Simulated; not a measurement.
# Ge2Pd2Tb, PBE: a self-consistent calculation at fixed positions

Program: an electronic-structure code (development build), plane waves with its own PAW datasets. The cell is a known structure type with other elements put in, then strained and with its atoms displaced. It was generated, and needn't be a real material.

## Input

Lengths are in Å, energies in eV and positions fractional. Keys for the starting density, mixing and convergence are left out.

```yaml
crystal:
  lattice:
    - [-0.084541, 4.295074, -0.021616]
    - [4.256833, -0.084541, -0.05421]
    - [2.149858, 2.130671, -5.054031]
  atoms:
    - { symbol: Ge, position: [0.344385, 0.340742, 0.296918] }
    - { symbol: Ge, position: [0.654482, 0.650927, 0.692416] }
    - { symbol: Pd, position: [0.775027, 0.230596, 0.533712] }
    - { symbol: Pd, position: [0.251151, 0.737419, 0.504917] }
    - { symbol: Tb, position: [0.020777, 0.012607, 0.980505] }
kpoints:
  mp_grid: { grid: [5, 5, 4], shift: [0.0, 0.5, 0.0] }
magnetization:
  spin_polarized: false
scf:
  occupations: { method: fermi_dirac }
  lower_state_search: "off"
hamiltonian:
  pseudopotentials: { kind: paw }
  xc: pbe
basis:
  ecutwfc: 420
```

## Result

- Free energy: -32476.6934 eV per cell, -6495.3387 eV per atom (its zero depends on the PAW datasets)
- Energy extrapolated to zero smearing: -32476.2467 eV per cell
- Valence electrons: 83
- k-points at the start of the run: 51
- Spin: not polarised

Electrons near each atom are the smooth valence density's integral over a sphere (radii in Å: Ge 1.40, Pd 1.40, Tb 1.40). The spheres may overlap, only waves up to 11 Å⁻¹ are summed, and the values aren't ionic charges.

| Atom | Electrons |
|---|---|
| Ge 1 | 13.38 |
| Ge 2 | 13.63 |
| Pd 3 | 17.80 |
| Pd 4 | 17.74 |
| Tb 5 | 16.78 |

Long-wave Fourier components of the smooth valence density, as its integral over the cell times exp(-iG·r), in electrons:

| h k l | d, Å | Re | Im |
|---|---|---|---|
| 0 0 1 | 5.015 | -22.5 | 5.33 |
| 1 0 1 | 3.962 | -3.95 | 0.34 |
| 0 1 1 | 3.953 | 2.49 | -0.24 |
| 1 0 0 | 3.931 | 3.36 | -2.02 |
| 0 1 0 | 3.880 | 1.96 | -1.36 |
| 1 -1 0 | 3.083 | 8.18 | 3.29 |
| 1 1 1 | 2.963 | 7.86 | 2.58 |
| 0 1 2 | 2.662 | 24.1 | 3.81 |
| 1 0 2 | 2.651 | 32.4 | 0.71 |
| 1 -1 -1 | 2.639 | 25.3 | -2.80 |
| 1 0 -1 | 2.624 | 27.5 | -3.13 |
| 1 -1 1 | 2.614 | 23.9 | -5.41 |
| 0 1 -1 | 2.596 | 24.9 | -2.70 |
| 1 1 2 | 2.580 | 24.7 | -4.53 |

This state isn't known to be the ground state.
